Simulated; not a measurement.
# SrTiO3, PBE +U: a self-consistent calculation at fixed positions

Program: an electronic-structure code (development build), plane waves with its own PAW datasets. The cell is strained, with displaced atoms. It was generated, and needn't be a real material.

## Input

Lengths are in Å, energies in eV and positions fractional. Keys for the starting density, mixing and convergence are left out.

```yaml
crystal:
  lattice:
    - [3.871329, -0.005806, -0.027556]
    - [-0.005806, 3.972114, -0.035778]
    - [-0.027556, -0.035778, 3.768622]
  atoms:
    - { symbol: Sr, position: [0.008083, 0.007218, 0.001904] }
    - { symbol: Ti, position: [0.4988, 0.49817, 0.490818] }
    - { symbol: O, position: [0.001947, 0.489112, 0.483725] }
    - { symbol: O, position: [0.500869, 0.993278, 0.496254] }
    - { symbol: O, position: [0.503617, 0.507679, 0.99565] }
kpoints:
  mp_grid: { grid: [5, 5, 5], shift: [0.0, 0.0, 0.0] }
magnetization:
  spin_polarized: true
scf:
  occupations: { method: fermi_dirac }
hamiltonian:
  pseudopotentials: { kind: paw }
  xc: pbe
  hubbard:
    projectors: atomic
    sites: [{ species: Ti, l: d, u: 2.48, j: 0.97 }]
basis:
  ecutwfc: 420
```

## Result

- Free energy: -7752.5424 eV per cell, -1550.5085 eV per atom (its zero depends on the PAW datasets)
- Energy extrapolated to zero smearing: -7752.5424 eV per cell
- Valence electrons: 40
- k-points at the start of the run: 63
- Spin: collinear, with every site's spin moment under 0.01 μB

Electrons near each atom are the smooth valence density's integral over a sphere (radii in Å: Sr 1.40, Ti 1.40, O 0.95). The spheres may overlap, only waves up to 11 Å⁻¹ are summed, and the values aren't ionic charges.

| Atom | Electrons |
|---|---|
| Sr 1 | 8.10 |
| Ti 2 | 12.27 |
| O 3 | 5.77 |
| O 4 | 5.74 |
| O 5 | 5.80 |

Eigenvalues of the Hubbard occupation matrices (spin up; spin down):

- Ti 2 3d: 0.31 0.32 0.33 0.48 0.51; 0.31 0.32 0.33 0.48 0.51

Long-wave Fourier components of the smooth valence density, as its integral over the cell times exp(-iG·r), in electrons:

| h k l | d, Å | Re | Im |
|---|---|---|---|
| 0 1 0 | 3.972 | -7.62 | -0.26 |
| 1 0 0 | 3.871 | -7.61 | -0.29 |
| 0 0 1 | 3.768 | -7.51 | -1.06 |
| 1 -1 0 | 2.776 | 6.65 | 0.62 |
| 1 1 0 | 2.768 | 6.58 | -0.98 |
| 0 1 -1 | 2.759 | 6.58 | -0.35 |
| 1 0 -1 | 2.720 | 6.48 | 0.09 |
| 0 1 1 | 2.708 | 6.36 | 0.75 |
| 1 0 1 | 2.681 | 6.34 | -0.14 |
| 1 1 -1 | 2.256 | 8.14 | -0.50 |
| 1 -1 1 | 2.238 | 8.07 | -0.17 |
| 1 -1 -1 | 2.232 | 7.98 | -0.54 |
| 1 1 1 | 2.206 | 7.84 | -0.12 |
| 0 2 0 | 1.986 | 16.0 | 0.29 |

This state isn't known to be the ground state.
